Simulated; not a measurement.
# PbTiO3, r2SCANh: a self-consistent calculation at fixed positions

Program: an electronic-structure code (development build), plane waves with its own PAW datasets. The cell matches entry 2107523 of the Crystallography Open Database, at 1.000 times its volume per atom.

## Input

Lengths are in Å, energies in eV and positions fractional. Keys for the starting density, mixing and convergence are left out.

```yaml
crystal:
  lattice:
    - [3.911773, 0.0, 0.0]
    - [0.0, 3.911773, 0.0]
    - [0.0, 0.0, 4.12437697]
  atoms:
    - { symbol: Pb, position: [0.0, 0.0, 0.0] }
    - { symbol: Ti, position: [0.5, 0.5, 0.5347], spin: 1.0 }
    - { symbol: O, position: [0.5, 0.5, 0.102] }
    - { symbol: O, position: [0.5, 0.0, 0.605] }
    - { symbol: O, position: [0.0, 0.5, 0.605] }
kpoints:
  mp_grid: { grid: [3, 3, 3], shift: [0, 0, 0] }
magnetization:
  spin_polarized: true
scf:
  occupations: { method: cold, width: 0.0166 }
hamiltonian:
  pseudopotentials: { kind: paw }
  xc: r2scanh
basis:
  ecutwfc: 500
```

## Result

The hybrid ran on the mesh above. Its free energy and density were then corrected to a 5×5×5 mesh, by adding the change that an r2SCAN run showed between the two meshes.

- Free energy: -16133.7015 eV per cell, -3226.7403 eV per atom (its zero depends on the PAW datasets)
- Valence electrons: 44
- k-points at the start of the run: 6
- Spin: collinear, with every site's spin moment under 0.01 μB

Electrons near each atom are the smooth valence density's integral over a sphere (radii in Å: Pb 1.40, Ti 1.40, O 0.95). The spheres may overlap, only waves up to 11 Å⁻¹ are summed, and the values aren't ionic charges.

| Atom | Electrons |
|---|---|
| Pb 1 | 11.79 |
| Ti 2 | 11.91 |
| O 3 | 5.74 |
| O 4 | 5.75 |
| O 5 | 5.75 |

Long-wave Fourier components of the smooth valence density, as its integral over the cell times exp(-iG·r), in electrons:

| h k l | d, Å | Re | Im |
|---|---|---|---|
| 0 0 1 | 4.124 | -3.00 | 5.10 |
| 0 1 0 | 3.912 | -4.31 | 0.00 |
| 1 0 0 | 3.912 | -4.31 | 0.00 |
| 0 1 1 | 2.838 | 10.2 | 1.13 |
| 0 1 -1 | 2.838 | 10.2 | -1.13 |
| 1 0 1 | 2.838 | 10.2 | 1.13 |
| 1 0 -1 | 2.838 | 10.2 | -1.13 |
| 1 1 0 | 2.766 | 9.18 | 0.00 |
| 1 -1 0 | 2.766 | 9.18 | 0.00 |
| 1 1 1 | 2.297 | 8.57 | -5.47 |
| 1 1 -1 | 2.297 | 8.57 | 5.47 |
| 1 -1 1 | 2.297 | 8.57 | -5.47 |
| 1 -1 -1 | 2.297 | 8.57 | 5.47 |
| 0 0 2 | 2.062 | 11.5 | -11.4 |

This state isn't known to be the ground state. A hybrid can settle in a wrong state on a partly filled d or f shell, so these values are doubtful.
